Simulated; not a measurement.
# Ba2CaOsO6, a composed functional: a self-consistent calculation at fixed positions

Program: an electronic-structure code (development build), plane waves with its own PAW datasets. The cell is strained, with displaced atoms. It was generated, and needn't be a real material.

## Input

Lengths are in Å, energies in eV and positions fractional. Keys for the starting density, mixing and convergence are left out.

```yaml
crystal:
  lattice:
    - [-0.004136, 4.150801, 4.137581]
    - [4.146425, -0.012877, 4.146323]
    - [4.137968, 4.151085, -0.00442]
  atoms:
    - { symbol: Ba, position: [0.255263, 0.245591, 0.245318] }
    - { symbol: Ba, position: [0.744948, 0.746163, 0.747899] }
    - { symbol: Ca, position: [0.498629, 0.49099, 0.505675] }
    - { symbol: Os, position: [0.994306, 0.996774, 0.003915] }
    - { symbol: O, position: [0.766482, 0.241407, 0.227959] }
    - { symbol: O, position: [0.233727, 0.759563, 0.230546] }
    - { symbol: O, position: [0.222045, 0.760225, 0.780355] }
    - { symbol: O, position: [0.76613, 0.239029, 0.77244] }
    - { symbol: O, position: [0.233735, 0.2236, 0.770014] }
    - { symbol: O, position: [0.761477, 0.763828, 0.244472] }
kpoints:
  mp_grid: { grid: [4, 4, 4], shift: [0.0, 0.5, 0.0] }
magnetization:
  spin_polarized: false
scf:
  occupations: { method: fermi_dirac }
  lower_state_search: "off"
hamiltonian:
  pseudopotentials: { kind: paw }
  xc: { exchange: r2scan, correlation: pbe }
basis:
  ecutwfc: 500
```

## Result

- Free energy: -28566.3440 eV per cell, -2856.6344 eV per atom (its zero depends on the PAW datasets)
- Energy extrapolated to zero smearing: -28566.2348 eV per cell
- Valence electrons: 82
- k-points at the start of the run: 32
- Spin: not polarised

Electrons near each atom are the smooth valence density's integral over a sphere (radii in Å: Ba 1.40, Ca 1.40, Os 1.40, O 0.95). The spheres may overlap, only waves up to 11 Å⁻¹ are summed, and the values aren't ionic charges.

| Atom | Electrons |
|---|---|
| Ba 1 | 7.36 |
| Ba 2 | 7.36 |
| Ca 3 | 8.92 |
| Os 4 | 15.76 |
| O 5 | 5.75 |
| O 6 | 5.75 |
| O 7 | 5.76 |
| O 8 | 5.76 |
| O 9 | 5.76 |
| O 10 | 5.75 |

Long-wave Fourier components of the smooth valence density, as its integral over the cell times exp(-iG·r), in electrons:

| h k l | d, Å | Re | Im |
|---|---|---|---|
| 0 1 0 | 4.802 | 7.35 | -0.13 |
| 0 0 1 | 4.789 | 8.79 | -0.14 |
| 1 0 0 | 4.788 | 7.76 | 0.44 |
| 1 1 1 | 4.782 | 9.07 | 0.15 |
| 1 0 1 | 4.157 | 18.4 | -0.42 |
| 0 1 1 | 4.144 | 18.4 | -0.21 |
| 1 1 0 | 4.144 | 18.3 | 0.64 |
| 0 1 -1 | 2.940 | 12.1 | 0.25 |
| 1 -1 0 | 2.939 | 12.1 | -0.86 |
| 1 2 1 | 2.932 | 12.0 | 0.98 |
| 1 1 2 | 2.931 | 12.3 | 0.44 |
| 2 1 1 | 2.930 | 12.2 | 1.28 |
| 1 0 -1 | 2.929 | 12.2 | -0.36 |
| 1 -1 1 | 2.510 | 1.19 | 0.32 |

This state isn't known to be the ground state.
